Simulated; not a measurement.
# Dy2Ag2As2, PBEsol +U: a self-consistent calculation at fixed positions

Program: an electronic-structure code (development build), plane waves with its own PAW datasets. The cell is a known structure type with other elements put in, then strained and with its atoms displaced. It was generated, and needn't be a real material.

## Input

Lengths are in Å, energies in eV and positions fractional. Keys for the starting density, mixing and convergence are left out.

```yaml
crystal:
  lattice:
    - [4.50726, -0.021118, -0.073956]
    - [-2.271919, 3.834222, 0.051212]
    - [-0.135388, 0.030088, 7.951857]
  atoms:
    - { symbol: Dy, position: [0.010175, 0.968023, 0.985154] }
    - { symbol: Dy, position: [0.003233, 0.97189, 0.490688] }
    - { symbol: Ag, position: [0.358448, 0.540117, 0.758883] }
    - { symbol: Ag, position: [0.643306, 0.284606, 0.273497] }
    - { symbol: As, position: [0.409128, 0.71732, 0.255773] }
    - { symbol: As, position: [0.654732, 0.311648, 0.762354] }
kpoints:
  mp_grid: { grid: [5, 5, 3], shift: [0.5, 0.5, 0.0] }
magnetization:
  spin_polarized: false
scf:
  occupations: { method: fermi_dirac, width: 0.0196 }
hamiltonian:
  pseudopotentials: { kind: paw }
  xc: pbesol
  hubbard:
    projectors: all-electron-ortho-atomic
    sites: [{ species: Dy, l: f, u_eff: 2.31 }]
basis:
  ecutwfc: 420
```

## Result

- Free energy: -45654.9799 eV per cell, -7609.1633 eV per atom (its zero depends on the PAW datasets)
- Energy extrapolated to zero smearing: -45654.9789 eV per cell
- Valence electrons: 108
- k-points at the start of the run: 38
- Spin: not polarised

Electrons near each atom are the smooth valence density's integral over a sphere (radii in Å: Dy 1.40, Ag 1.40, As 1.40). The spheres may overlap, only waves up to 11 Å⁻¹ are summed, and the values aren't ionic charges.

| Atom | Electrons |
|---|---|
| Dy 1 | 17.90 |
| Dy 2 | 17.90 |
| Ag 3 | 18.53 |
| Ag 4 | 18.37 |
| As 5 | 14.37 |
| As 6 | 14.62 |

Eigenvalues of the Hubbard occupation matrices (for one spin):

- Dy 1 4f: 0.00 0.01 0.95 0.98 0.99 0.99 0.99
- Dy 2 4f: 0.01 0.01 0.95 0.98 0.99 0.99 0.99

Long-wave Fourier components of the smooth valence density, as its integral over the cell times exp(-iG·r), in electrons:

| h k l | d, Å | Re | Im |
|---|---|---|---|
| 0 0 1 | 7.948 | -1.10 | 0.76 |
| 0 0 2 | 3.974 | -22.7 | 13.3 |
| 1 -1 0 | 3.897 | 15.1 | -3.66 |
| 1 0 0 | 3.866 | -5.22 | 2.22 |
| 0 1 0 | 3.824 | 4.89 | -4.49 |
| 1 -1 -1 | 3.545 | 4.61 | -12.6 |
| 1 0 -1 | 3.511 | -5.96 | -5.28 |
| 0 1 1 | 3.455 | 3.41 | -10.5 |
| 1 -1 1 | 3.455 | -2.48 | 13.0 |
| 1 0 1 | 3.443 | 7.03 | 1.47 |
| 0 1 -1 | 3.436 | -4.72 | 13.1 |
| 1 -1 -2 | 2.829 | 31.5 | -9.35 |
| 1 0 -2 | 2.806 | 54.3 | -2.65 |
| 0 1 2 | 2.765 | 45.6 | 12.9 |

This state isn't known to be the ground state.
